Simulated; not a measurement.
# Ru2Sn8Mg2, r2SCAN: a self-consistent calculation at fixed positions

Program: an electronic-structure code (development build), plane waves with its own PAW datasets. The cell is strained, with displaced atoms. It was generated, and needn't be a real material.

## Input

Lengths are in Å, energies in eV and positions fractional. Keys for the starting density, mixing and convergence are left out.

```yaml
crystal:
  lattice:
    - [0.069732, 6.700876, 0.236346]
    - [6.712894, 0.069732, -0.024294]
    - [3.411442, 3.18947, -5.636832]
  atoms:
    - { symbol: Ru, position: [0.236626, 0.239608, 0.51544] }
    - { symbol: Ru, position: [0.747734, 0.74487, 0.512777] }
    - { symbol: Sn, position: [0.709495, 0.499264, 0.285339] }
    - { symbol: Sn, position: [0.506323, 0.996952, 0.29121] }
    - { symbol: Sn, position: [0.020076, 0.203145, 0.276016] }
    - { symbol: Sn, position: [0.22506, 0.704695, 0.269738] }
    - { symbol: Sn, position: [0.804893, 0.284798, 0.713372] }
    - { symbol: Sn, position: [0.986999, 0.789816, 0.727627] }
    - { symbol: Sn, position: [0.488204, 0.990117, 0.698628] }
    - { symbol: Sn, position: [0.305326, 0.487713, 0.728096] }
    - { symbol: Mg, position: [0.993014, 0.017907, 0.992947] }
    - { symbol: Mg, position: [0.510088, 0.522639, 0.997057] }
kpoints:
  mp_grid: { grid: [3, 3, 3], shift: [0.0, 0.0, 0.0] }
magnetization:
  spin_polarized: false
scf:
  occupations: { method: tetrahedron }
  lower_state_search: "off"
hamiltonian:
  pseudopotentials: { kind: paw }
  xc: r2scan
basis:
  ecutwfc: 500
```

## Result

- Free energy: -63944.7589 eV per cell, -5328.7299 eV per atom (its zero depends on the PAW datasets)
- Valence electrons: 164
- k-points at the start of the run: 14
- Spin: not polarised

Electrons near each atom are the smooth valence density's integral over a sphere (radii in Å: Ru 1.40, Sn 1.40, Mg 1.40). The spheres may overlap, only waves up to 11 Å⁻¹ are summed, and the values aren't ionic charges.

| Atom | Electrons |
|---|---|
| Ru 1 | 15.22 |
| Ru 2 | 15.17 |
| Sn 3 | 12.30 |
| Sn 4 | 12.33 |
| Sn 5 | 12.31 |
| Sn 6 | 12.29 |
| Sn 7 | 12.33 |
| Sn 8 | 12.31 |
| Sn 9 | 12.37 |
| Sn 10 | 12.30 |
| Mg 11 | 9.02 |
| Mg 12 | 9.03 |

Long-wave Fourier components of the smooth valence density, as its integral over the cell times exp(-iG·r), in electrons:

| h k l | d, Å | Re | Im |
|---|---|---|---|
| 1 0 0 | 5.960 | -0.27 | -0.15 |
| 0 1 1 | 5.813 | -2.32 | 1.73 |
| 0 1 0 | 5.771 | 0.99 | 0.23 |
| 0 0 1 | 5.732 | -28.7 | 2.82 |
| 1 0 1 | 5.610 | 1.08 | 0.69 |
| 1 1 1 | 4.788 | 13.8 | 0.41 |
| 1 -1 0 | 4.688 | 14.3 | 4.27 |
| 1 1 0 | 3.757 | -1.73 | -6.57 |
| 1 -1 -1 | 3.730 | -1.43 | -1.74 |
| 1 1 2 | 3.598 | -6.78 | 1.41 |
| 1 -1 1 | 3.536 | -0.14 | 5.52 |
| 1 0 -1 | 3.422 | 2.66 | -1.92 |
| 0 2 1 | 3.356 | 13.2 | -4.87 |
| 2 0 1 | 3.344 | 10.0 | 2.04 |

This state isn't known to be the ground state.
